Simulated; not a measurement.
# Mn2Ca2S4Br2, a composed functional: a self-consistent calculation at fixed positions

Program: an electronic-structure code (development build), plane waves with its own PAW datasets. The cell is a known structure type with other elements put in, then strained and with its atoms displaced. It was generated, and needn't be a real material.

## Input

Lengths are in Å, energies in eV and positions fractional. Keys for the starting density, mixing and convergence are left out.

```yaml
crystal:
  lattice:
    - [0.009737, 3.919101, 0.011203]
    - [6.432487, -1.943534, 0.005163]
    - [0.153711, -0.027456, -9.664467]
  atoms:
    - { symbol: Mn, position: [0.971689, 0.991334, 0.495827] }
    - { symbol: Ca, position: [0.32886, 0.58398, 0.802425] }
    - { symbol: Ca, position: [0.761533, 0.449796, 0.167358] }
    - { symbol: S, position: [0.984393, 0.813627, 0.752705] }
    - { symbol: S, position: [0.074635, 0.137835, 0.265414] }
    - { symbol: Br, position: [0.36684, 0.724022, 0.447173] }
    - { symbol: Br, position: [0.539949, 0.206857, 0.553548] }
    - { symbol: S, position: [0.347357, 0.696229, 0.036152] }
    - { symbol: S, position: [0.652649, 0.243211, 0.958605] }
    - { symbol: Mn, position: [0.039117, 0.005116, 0.00295] }
kpoints:
  mp_grid: { grid: [5, 3, 2], shift: [0.5, 0.5, 0.0] }
magnetization:
  spin_polarized: false
scf:
  occupations: { method: fermi_dirac }
  lower_state_search: "off"
hamiltonian:
  pseudopotentials: { kind: paw }
  xc: { exchange: r2scan, correlation: pbe }
basis:
  ecutwfc: 500
```

## Result

- Free energy: -20665.0843 eV per cell, -2066.5084 eV per atom (its zero depends on the PAW datasets)
- Energy extrapolated to zero smearing: -20664.8523 eV per cell
- Valence electrons: 88
- k-points at the start of the run: 16
- Spin: not polarised

Electrons near each atom are the smooth valence density's integral over a sphere (radii in Å: Mn 1.40, Ca 1.40, S 1.32, Br 1.40). The spheres may overlap, only waves up to 11 Å⁻¹ are summed, and the values aren't ionic charges.

| Atom | Electrons |
|---|---|
| Mn 1 | 14.18 |
| Ca 2 | 8.73 |
| Ca 3 | 8.50 |
| S 4 | 5.38 |
| S 5 | 5.23 |
| Br 6 | 6.11 |
| Br 7 | 6.17 |
| S 8 | 5.41 |
| S 9 | 5.35 |
| Mn 10 | 13.83 |

Long-wave Fourier components of the smooth valence density, as its integral over the cell times exp(-iG·r), in electrons:

| h k l | d, Å | Re | Im |
|---|---|---|---|
| 0 0 1 | 9.665 | 5.83 | 0.34 |
| 0 1 0 | 6.437 | 16.4 | 2.74 |
| 0 1 1 | 5.393 | -16.4 | -1.52 |
| 0 1 -1 | 5.322 | 0.19 | -0.37 |
| 0 0 2 | 4.832 | 22.4 | -0.43 |
| 0 1 2 | 3.891 | 21.4 | 0.07 |
| 0 1 -2 | 3.838 | 31.4 | -4.24 |
| 1 0 0 | 3.754 | 15.8 | -3.32 |
| 1 -1 0 | 3.744 | 15.3 | -1.58 |
| 1 -1 -1 | 3.502 | 1.12 | -3.36 |
| 1 0 -1 | 3.501 | -5.49 | 2.21 |
| 1 0 1 | 3.498 | 7.04 | -5.32 |
| 1 -1 1 | 3.480 | -6.13 | -3.72 |
| 0 0 3 | 3.221 | -9.35 | -4.69 |

This state isn't known to be the ground state.
